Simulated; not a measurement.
# NaBr6YK2, LDA: a self-consistent calculation at fixed positions

Program: an electronic-structure code (development build), plane waves with its own PAW datasets. The cell is a known structure type with other elements put in, at an estimated volume, with no exact symmetry. It was generated, and needn't be a real material.

## Input

Lengths are in Å, energies in eV and positions fractional. Keys for the starting density, mixing and convergence are left out.

```yaml
crystal:
  lattice:
    - [0.32648124, 5.07395697, 5.75564863]
    - [5.85344956, 0.01821186, 6.06391801]
    - [5.87781146, 5.40658724, -0.00615003]
  atoms:
    - { symbol: Na, position: [0.511548, 0.508662, 0.479613] }
    - { symbol: Br, position: [0.759443, 0.260151, 0.242429] }
    - { symbol: Br, position: [0.247462, 0.759605, 0.246644] }
    - { symbol: Br, position: [0.25169, 0.738279, 0.766624] }
    - { symbol: Br, position: [0.758465, 0.249621, 0.751821] }
    - { symbol: Br, position: [0.256437, 0.245885, 0.751335] }
    - { symbol: Br, position: [0.761613, 0.758506, 0.250691] }
    - { symbol: "Y", position: [0.972007, 0.00853, 0.004476] }
    - { symbol: K, position: [0.259514, 0.261735, 0.239859] }
    - { symbol: K, position: [0.742038, 0.765841, 0.755008] }
kpoints:
  mp_grid: { grid: [3, 3, 3], shift: [0.0, 0.5, 0.0] }
magnetization:
  spin_polarized: false
scf:
  occupations: { method: fermi_dirac }
  lower_state_search: "off"
hamiltonian:
  pseudopotentials: { kind: paw }
  xc: lda
basis:
  ecutwfc: 420
```

## Result

- Free energy: -24384.2198 eV per cell, -2438.4220 eV per atom (its zero depends on the PAW datasets)
- Energy extrapolated to zero smearing: -24384.2198 eV per cell
- Valence electrons: 80
- k-points at the start of the run: 14
- Spin: not polarised

Electrons near each atom are the smooth valence density's integral over a sphere (radii in Å: Na 1.40, Br 1.40, Y 1.40, K 1.40). The spheres may overlap, only waves up to 11 Å⁻¹ are summed, and the values aren't ionic charges.

| Atom | Electrons |
|---|---|
| Na 1 | 8.36 |
| Br 2 | 6.08 |
| Br 3 | 6.13 |
| Br 4 | 6.06 |
| Br 5 | 6.19 |
| Br 6 | 6.04 |
| Br 7 | 6.09 |
| Y 8 | 8.91 |
| K 9 | 7.75 |
| K 10 | 7.75 |

Long-wave Fourier components of the smooth valence density, as its integral over the cell times exp(-iG·r), in electrons:

| h k l | d, Å | Re | Im |
|---|---|---|---|
| 0 0 1 | 6.617 | 2.70 | -1.28 |
| 1 1 1 | 6.576 | 1.30 | 0.66 |
| 0 1 0 | 6.531 | 0.98 | -0.04 |
| 1 0 0 | 6.086 | 0.54 | 1.92 |
| 1 1 0 | 5.899 | 13.2 | 1.30 |
| 0 1 1 | 5.687 | 13.1 | 0.70 |
| 1 0 1 | 5.217 | 12.4 | 0.28 |
| 1 2 1 | 4.211 | 17.8 | -1.48 |
| 0 1 -1 | 4.028 | 17.4 | -2.15 |
| 1 0 -1 | 3.986 | 17.4 | -0.04 |
| 1 1 2 | 3.978 | 17.6 | 1.06 |
| 2 1 1 | 3.798 | 17.2 | 1.15 |
| 1 -1 0 | 3.723 | 17.1 | 2.22 |
| 1 2 0 | 3.595 | -2.17 | 1.74 |

This state isn't known to be the ground state.
